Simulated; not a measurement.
# Hf, PBEsol: a self-consistent calculation at fixed positions

Program: an electronic-structure code (development build), plane waves with its own PAW datasets. The cell is a known structure type with other elements put in, at an estimated volume. It was generated, and needn't be a real material.

## Input

Lengths are in Å, energies in eV and positions fractional. Keys for the starting density, mixing and convergence are left out.

```yaml
crystal:
  lattice:
    - [-2.18389, 2.18389, 2.18389]
    - [2.18389, -2.18389, 2.18389]
    - [2.18389, 2.18389, -2.18389]
  atoms:
    - { symbol: Hf, position: [0.0, 0.0, 0.0] }
kpoints:
  mp_grid: { grid: [6, 6, 6], shift: [0.0, 0.0, 0.0] }
magnetization:
  spin_polarized: false
scf:
  occupations: { method: gaussian, width: 0.0357 }
  lower_state_search: "off"
hamiltonian:
  pseudopotentials: { kind: paw }
  xc: pbesol
basis:
  ecutwfc: 420
```

## Result

- Free energy: -15595.5566 eV per cell, -15595.5566 eV per atom (its zero depends on the PAW datasets)
- Energy extrapolated to zero smearing: -15595.5559 eV per cell
- Valence electrons: 26
- k-points at the start of the run: 16
- Spin: not polarised

Electrons near each atom are the smooth valence density's integral over a sphere (radii in Å: Hf 1.40). The spheres may overlap, only waves up to 11 Å⁻¹ are summed, and the values aren't ionic charges.

| Atom | Electrons |
|---|---|
| Hf 1 | 23.43 |

Long-wave Fourier components of the smooth valence density, as its integral over the cell times exp(-iG·r), in electrons:

| h k l | d, Å | Re | Im |
|---|---|---|---|
| 0 0 1 | 3.088 | 17.5 | 0.00 |
| 0 1 0 | 3.088 | 17.5 | 0.00 |
| 0 1 -1 | 3.088 | 17.5 | 0.00 |
| 1 0 0 | 3.088 | 17.5 | 0.00 |
| 1 0 -1 | 3.088 | 17.5 | 0.00 |
| 1 -1 0 | 3.088 | 17.5 | 0.00 |
| 1 1 -1 | 2.184 | 13.4 | 0.00 |
| 1 -1 1 | 2.184 | 13.4 | 0.00 |
| 1 -1 -1 | 2.184 | 13.4 | 0.00 |
| 0 1 1 | 1.783 | 10.6 | 0.00 |
| 0 1 -2 | 1.783 | 10.6 | 0.00 |
| 1 0 1 | 1.783 | 10.6 | 0.00 |
| 1 0 -2 | 1.783 | 10.6 | 0.00 |
| 1 -2 0 | 1.783 | 10.6 | 0.00 |

This state isn't known to be the ground state.
